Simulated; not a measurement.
# Ga2Rb2S4, r2SCAN: a self-consistent calculation at fixed positions

Program: an electronic-structure code (development build), plane waves with its own PAW datasets. The cell is a known structure type with other elements put in, then strained and with its atoms displaced. It was generated, and needn't be a real material.

## Input

Lengths are in Å, energies in eV and positions fractional. Keys for the starting density, mixing and convergence are left out.

```yaml
crystal:
  lattice:
    - [3.517181, 5.911772, -0.017291]
    - [3.822357, -6.09732, -0.108876]
    - [2.372117, -0.098383, -5.173502]
  atoms:
    - { symbol: Ga, position: [0.991454, 0.003078, 0.753226] }
    - { symbol: Ga, position: [0.02331, 0.034611, 0.230184] }
    - { symbol: Rb, position: [0.329472, 0.630618, 0.766272] }
    - { symbol: Rb, position: [0.626732, 0.347388, 0.237449] }
    - { symbol: S, position: [0.285001, 0.120149, 0.900465] }
    - { symbol: S, position: [0.947617, 0.698674, 0.594797] }
    - { symbol: S, position: [0.702118, 0.935133, 0.081403] }
    - { symbol: S, position: [0.100086, 0.27833, 0.398047] }
kpoints:
  mp_grid: { grid: [3, 3, 4], shift: [0.0, 0.5, 0.0] }
magnetization:
  spin_polarized: false
scf:
  occupations: { method: fermi_dirac }
  lower_state_search: "off"
hamiltonian:
  pseudopotentials: { kind: paw }
  xc: r2scan
basis:
  ecutwfc: 500
```

## Result

- Free energy: -17768.1916 eV per cell, -2221.0239 eV per atom (its zero depends on the PAW datasets)
- Energy extrapolated to zero smearing: -17768.1916 eV per cell
- Valence electrons: 68
- k-points at the start of the run: 19
- Spin: not polarised

Electrons near each atom are the smooth valence density's integral over a sphere (radii in Å: Ga 1.40, Rb 1.40, S 1.32). The spheres may overlap, only waves up to 11 Å⁻¹ are summed, and the values aren't ionic charges.

| Atom | Electrons |
|---|---|
| Ga 1 | 12.51 |
| Ga 2 | 12.63 |
| Rb 3 | 7.47 |
| Rb 4 | 7.45 |
| S 5 | 5.61 |
| S 6 | 5.27 |
| S 7 | 5.39 |
| S 8 | 5.61 |

Long-wave Fourier components of the smooth valence density, as the integral over the cell of the density times exp(-iG·r), in electrons:

| h k l | d, Å | Re | Im |
|---|---|---|---|
| 1 -1 0 | 5.998 | 24.8 | 1.51 |
| 0 1 0 | 5.893 | 19.6 | -4.85 |
| 1 0 0 | 5.698 | 20.6 | -3.55 |
| 0 0 1 | 5.132 | 3.04 | 0.38 |
| 0 1 1 | 4.946 | -5.33 | -2.04 |
| 1 0 1 | 4.778 | 2.52 | 2.61 |
| 1 -1 -1 | 3.927 | 4.32 | 1.99 |
| 1 -1 1 | 3.872 | -0.74 | 0.60 |
| 1 1 1 | 3.569 | -3.14 | 0.50 |
| 1 -2 0 | 3.484 | 26.2 | 7.58 |
| 2 -1 0 | 3.364 | 25.2 | -0.82 |
| 1 1 0 | 3.308 | 19.0 | -0.32 |
| 0 1 -1 | 3.285 | 17.0 | -0.34 |
| 1 -2 -1 | 3.270 | 3.19 | -1.02 |

This state isn't known to be the ground state.
